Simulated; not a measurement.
# Na2O2Hg, PBE: a self-consistent calculation at fixed positions

Program: an electronic-structure code (development build), plane waves with its own PAW datasets. The cell is strained, with displaced atoms. It was generated, and needn't be a real material.

## Input

Lengths are in Å, energies in eV and positions fractional. Keys for the starting density, mixing and convergence are left out.

```yaml
crystal:
  lattice:
    - [0.003413, 3.339389, -0.000166]
    - [3.329079, 0.003413, -0.001741]
    - [1.669635, 1.671725, -6.511202]
  atoms:
    - { symbol: Na, position: [0.355399, 0.350181, 0.321368] }
    - { symbol: Na, position: [0.665704, 0.716992, 0.651727] }
    - { symbol: O, position: [0.134542, 0.264332, 0.706292] }
    - { symbol: O, position: [0.852266, 0.883583, 0.316763] }
    - { symbol: Hg, position: [0.974084, 0.036123, 0.997478] }
kpoints:
  mp_grid: { grid: [6, 6, 3], shift: [0.5, 0.5, 0.5] }
magnetization:
  spin_polarized: false
scf:
  occupations: { method: gaussian, width: 0.0365 }
  lower_state_search: "off"
hamiltonian:
  pseudopotentials: { kind: paw }
  xc: pbe
basis:
  ecutwfc: 420
```

## Result

- Free energy: -17921.1009 eV per cell, -3584.2202 eV per atom (its zero depends on the PAW datasets)
- Energy extrapolated to zero smearing: -17921.1009 eV per cell
- Valence electrons: 50
- k-points at the start of the run: 54
- Spin: not polarised

Electrons near each atom are the smooth valence density's integral over a sphere (radii in Å: Na 1.40, O 0.95, Hg 1.40). The spheres may overlap, only waves up to 11 Å⁻¹ are summed, and the values aren't ionic charges.

| Atom | Electrons |
|---|---|
| Na 1 | 8.49 |
| Na 2 | 8.57 |
| O 3 | 5.65 |
| O 4 | 5.59 |
| Hg 5 | 18.88 |

Long-wave Fourier components of the smooth valence density, as the integral over the cell of the density times exp(-iG·r), in electrons:

| h k l | d, Å | Re | Im |
|---|---|---|---|
| 0 0 1 | 6.510 | 5.46 | -0.17 |
| 0 0 2 | 3.255 | -0.69 | 0.36 |
| 1 0 1 | 3.235 | 12.0 | 2.07 |
| 1 0 0 | 3.235 | 11.3 | 2.92 |
| 0 1 1 | 3.226 | 11.1 | -5.41 |
| 0 1 0 | 3.224 | 10.5 | -3.33 |
| 1 0 2 | 2.647 | 15.4 | 4.28 |
| 1 0 -1 | 2.647 | 15.8 | -1.14 |
| 0 1 2 | 2.643 | 17.6 | 1.43 |
| 0 1 -1 | 2.640 | 15.2 | -3.16 |
| 1 1 1 | 2.360 | 27.6 | -6.13 |
| 1 -1 0 | 2.355 | 26.5 | 8.71 |
| 1 1 2 | 2.219 | 2.37 | 0.98 |
| 1 1 0 | 2.218 | 0.10 | 2.44 |

This state isn't known to be the ground state.
